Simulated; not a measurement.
# Ge4Ca2Be4KMgF3, a composed functional: a self-consistent calculation at fixed positions

Program: an electronic-structure code (development build), plane waves with its own PAW datasets. The cell is a stack of two films. It was generated, and needn't be a real material.

## Input

Lengths are in Å, energies in eV and positions fractional. Keys for the starting density, mixing and convergence are left out.

```yaml
crystal:
  lattice:
    - [4.007581, 0.029629, 0.036686]
    - [0.029629, 3.935813, -0.045134]
    - [0.136296, -0.167681, 14.942947]
  atoms:
    - { symbol: Ge, position: [0.69876, 0.160643, 0.625919] }
    - { symbol: Ge, position: [0.175379, 0.637087, 0.128194] }
    - { symbol: Ca, position: [0.696902, 0.151173, 0.213469] }
    - { symbol: Ca, position: [0.165011, 0.649042, 0.549115] }
    - { symbol: Be, position: [0.727371, 0.0887, 0.45595] }
    - { symbol: Be, position: [0.198749, 0.648213, 0.307042] }
    - { symbol: Ge, position: [0.699429, 0.626775, 0.371803] }
    - { symbol: Ge, position: [0.180011, 0.135111, 0.384294] }
    - { symbol: Be, position: [0.672781, 0.630193, 0.052328] }
    - { symbol: Be, position: [0.159016, 0.147616, 0.048722] }
    - { symbol: K, position: [0.848577, 0.955523, 0.77406] }
    - { symbol: Mg, position: [0.363416, 0.397732, 0.907407] }
    - { symbol: F, position: [0.8534, 0.392251, 0.913761] }
    - { symbol: F, position: [0.288787, 0.945463, 0.904999] }
    - { symbol: F, position: [0.289995, 0.441122, 0.778053] }
kpoints:
  mp_grid: { grid: [5, 5, 2], shift: [0.0, 0.5, 0.0] }
magnetization:
  spin_polarized: false
scf:
  occupations: { method: fermi_dirac }
  lower_state_search: "off"
hamiltonian:
  pseudopotentials: { kind: paw }
  xc: { exchange: { rpw86: 0.29, b88: 0.71 }, correlation: lyp }
basis:
  ecutwfc: 420
```

## Result

- Free energy: -27189.5068 eV per cell, -1812.6338 eV per atom (its zero depends on the PAW datasets)
- Energy extrapolated to zero smearing: -27189.4425 eV per cell
- Valence electrons: 124
- k-points at the start of the run: 26
- Spin: not polarised

Electrons near each atom are the smooth valence density's integral over a sphere (radii in Å: Ge 1.40, Ca 1.40, Be 1.31, K 1.40, Mg 1.40, F 0.96). The spheres may overlap, only waves up to 11 Å⁻¹ are summed, and the values aren't ionic charges.

| Atom | Electrons |
|---|---|
| Ge 1 | 12.87 |
| Ge 2 | 13.24 |
| Ca 3 | 8.56 |
| Ca 4 | 8.51 |
| Be 5 | 2.26 |
| Be 6 | 2.20 |
| Ge 7 | 13.28 |
| Ge 8 | 13.27 |
| Be 9 | 1.66 |
| Be 10 | 1.69 |
| K 11 | 7.99 |
| Mg 12 | 9.97 |
| F 13 | 6.73 |
| F 14 | 6.76 |
| F 15 | 6.71 |

Long-wave Fourier components of the smooth valence density, as its integral over the cell times exp(-iG·r), in electrons:

| h k l | d, Å | Re | Im |
|---|---|---|---|
| 0 0 1 | 14.938 | -3.48 | -0.81 |
| 0 0 2 | 7.469 | -2.36 | 16.2 |
| 0 0 3 | 4.979 | -2.05 | 1.43 |
| 1 0 0 | 4.007 | 3.45 | -6.13 |
| 0 1 0 | 3.935 | -6.69 | -8.28 |
| 1 0 1 | 3.888 | -2.18 | -17.1 |
| 1 0 -1 | 3.852 | 0.21 | -10.1 |
| 0 1 -1 | 3.827 | -20.2 | -1.72 |
| 0 1 1 | 3.784 | 0.51 | 4.06 |
| 0 0 4 | 3.735 | -39.4 | 7.15 |
| 1 0 2 | 3.558 | 8.87 | -14.3 |
| 0 1 -2 | 3.514 | -12.2 | 7.25 |
| 1 0 -2 | 3.504 | -4.63 | -7.55 |
| 0 1 2 | 3.449 | -0.82 | 0.77 |

This state isn't known to be the ground state.
